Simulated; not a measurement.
# PLiS4Zn, a composed functional: a self-consistent calculation at fixed positions

Program: an electronic-structure code (development build), plane waves with its own PAW datasets. The cell matches entry 1531663 of the Crystallography Open Database, at 0.996 times its volume per atom.

## Input

Lengths are in Å, energies in eV and positions fractional. Keys for the starting density, mixing and convergence are left out.

```yaml
crystal:
  lattice:
    - [0.0, 5.730666, 0.0]
    - [5.730666, 0.0, 0.0]
    - [2.865333, 2.865333, -4.451303]
  atoms:
    - { symbol: P, position: [0.75, 0.25, 0.5] }
    - { symbol: Li, position: [0.5, 0.5, 0.0] }
    - { symbol: S, position: [0.412, 0.9223, 0.7304] }
    - { symbol: S, position: [0.0777, 0.1424, 0.2696] }
    - { symbol: S, position: [0.8576, 0.3473, 0.7304] }
    - { symbol: S, position: [0.6527, 0.588, 0.2696] }
    - { symbol: Zn, position: [0.0, 0.0, 0.0] }
kpoints:
  mp_grid: { grid: [4, 4, 4], shift: [0.0, 0.0, 0.5] }
magnetization:
  spin_polarized: false
scf:
  occupations: { method: fermi_dirac }
  lower_state_search: "off"
hamiltonian:
  pseudopotentials: { kind: paw }
  xc: { exchange: b88, correlation: lda }
basis:
  ecutwfc: 420
```

## Result

- Free energy: -8037.2342 eV per cell, -1148.1763 eV per atom (its zero depends on the PAW datasets)
- Energy extrapolated to zero smearing: -8037.2342 eV per cell
- Valence electrons: 44
- k-points at the start of the run: 12
- Spin: not polarised

Electrons near each atom are the smooth valence density's integral over a sphere (radii in Å: P 1.39, Li 1.40, S 1.32, Zn 1.40). The spheres may overlap, only waves up to 11 Å⁻¹ are summed, and the values aren't ionic charges.

| Atom | Electrons |
|---|---|
| P 1 | 5.64 |
| Li 2 | 2.90 |
| S 3 | 5.55 |
| S 4 | 5.55 |
| S 5 | 5.55 |
| S 6 | 5.55 |
| Zn 7 | 11.46 |

Long-wave Fourier components of the smooth valence density, as its integral over the cell times exp(-iG·r), in electrons:

| h k l | d, Å | Re | Im |
|---|---|---|---|
| 0 1 0 | 4.819 | 8.19 | -5.80 |
| 0 1 1 | 4.819 | 8.19 | 5.80 |
| 1 0 0 | 4.819 | 8.19 | 5.80 |
| 1 0 1 | 4.819 | 8.19 | -5.80 |
| 0 0 1 | 4.451 | 7.06 | 0.00 |
| 1 1 1 | 4.052 | 8.49 | 0.00 |
| 1 -1 0 | 4.052 | 8.49 | 0.00 |
| 1 1 0 | 2.997 | 12.0 | -10.1 |
| 1 1 2 | 2.997 | 12.0 | 10.1 |
| 1 -1 1 | 2.997 | 12.0 | -10.1 |
| 1 -1 -1 | 2.997 | 12.0 | 10.1 |
| 0 2 1 | 2.865 | 2.53 | 0.00 |
| 2 0 1 | 2.865 | 2.53 | 0.00 |
| 0 1 2 | 2.635 | 5.84 | -0.06 |

This state isn't known to be the ground state.
